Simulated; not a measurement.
# Tl3Y3Mg3, LDA with spin-orbit coupling: a self-consistent calculation at fixed positions

Program: an electronic-structure code (development build), plane waves with its own PAW datasets. The cell is strained, with displaced atoms. It was generated, and needn't be a real material.

## Input

Lengths are in Å, energies in eV and positions fractional. Keys for the starting density, mixing and convergence are left out.

```yaml
crystal:
  lattice:
    - [3.643495, 6.295838, -0.042223]
    - [-3.613621, 6.27859, -0.044319]
    - [0.001284, -0.030615, 4.446185]
  atoms:
    - { symbol: Tl, position: [0.311524, 0.337623, 0.44423] }
    - { symbol: Tl, position: [0.673618, 0.63635, 0.573287] }
    - { symbol: "Y", position: [0.582741, 0.431101, 0.007637] }
    - { symbol: "Y", position: [0.395236, 0.997322, 0.010079] }
    - { symbol: "Y", position: [0.023574, 0.588916, 0.038371] }
    - { symbol: Tl, position: [0.990601, 0.004947, 0.018612] }
    - { symbol: Mg, position: [0.237131, 0.772629, 0.481759] }
    - { symbol: Mg, position: [0.790442, 0.965362, 0.493915] }
    - { symbol: Mg, position: [0.96229, 0.285668, 0.491219] }
kpoints:
  mp_grid: { grid: [3, 3, 4], shift: [0.5, 0.5, 0.0] }
magnetization:
  noncollinear: true
  spin_orbit: true
scf:
  occupations: { method: fermi_dirac }
hamiltonian:
  pseudopotentials: { kind: paw_fr }
  xc: lda
basis:
  ecutwfc: 420
```

## Result

- Free energy: -50488.4626 eV per cell, -5609.8292 eV per atom (its zero depends on the PAW datasets)
- Energy extrapolated to zero smearing: -50488.4146 eV per cell
- Valence electrons: 102
- k-points at the start of the run: 19
- Spin: spinor wavefunctions, with every site's spin moment under 0.01 μB

Electrons near each atom are the smooth valence density's integral over a sphere (radii in Å: Tl 1.40, Y 1.40, Mg 1.40). The spheres may overlap, only waves up to 11 Å⁻¹ are summed, and the values aren't ionic charges.

| Atom | Electrons |
|---|---|
| Tl 1 | 11.67 |
| Tl 2 | 11.75 |
| Y 3 | 8.97 |
| Y 4 | 8.90 |
| Y 5 | 9.02 |
| Tl 6 | 11.73 |
| Mg 7 | 9.16 |
| Mg 8 | 9.09 |
| Mg 9 | 9.30 |

Long-wave Fourier components of the smooth valence density, as the integral over the cell of the density times exp(-iG·r), in electrons:

| h k l | d, Å | Re | Im |
|---|---|---|---|
| 1 0 0 | 6.298 | 7.50 | -0.28 |
| 1 1 0 | 6.287 | 4.95 | -2.17 |
| 0 1 0 | 6.272 | -0.79 | 1.82 |
| 0 0 1 | 4.446 | -10.6 | -4.53 |
| 1 1 -1 | 3.654 | -2.01 | 1.18 |
| 1 0 -1 | 3.643 | 7.00 | 0.97 |
| 0 1 -1 | 3.640 | 9.82 | 0.79 |
| 2 1 0 | 3.637 | 11.5 | 5.39 |
| 1 -1 0 | 3.628 | 10.0 | 0.60 |
| 1 2 0 | 3.622 | 8.19 | 7.87 |
| 1 0 1 | 3.621 | -6.52 | -5.27 |
| 0 1 1 | 3.615 | 1.61 | -1.30 |
| 1 1 1 | 3.607 | 10.6 | 0.46 |
| 2 0 0 | 3.149 | 0.18 | 4.61 |

This state isn't known to be the ground state.
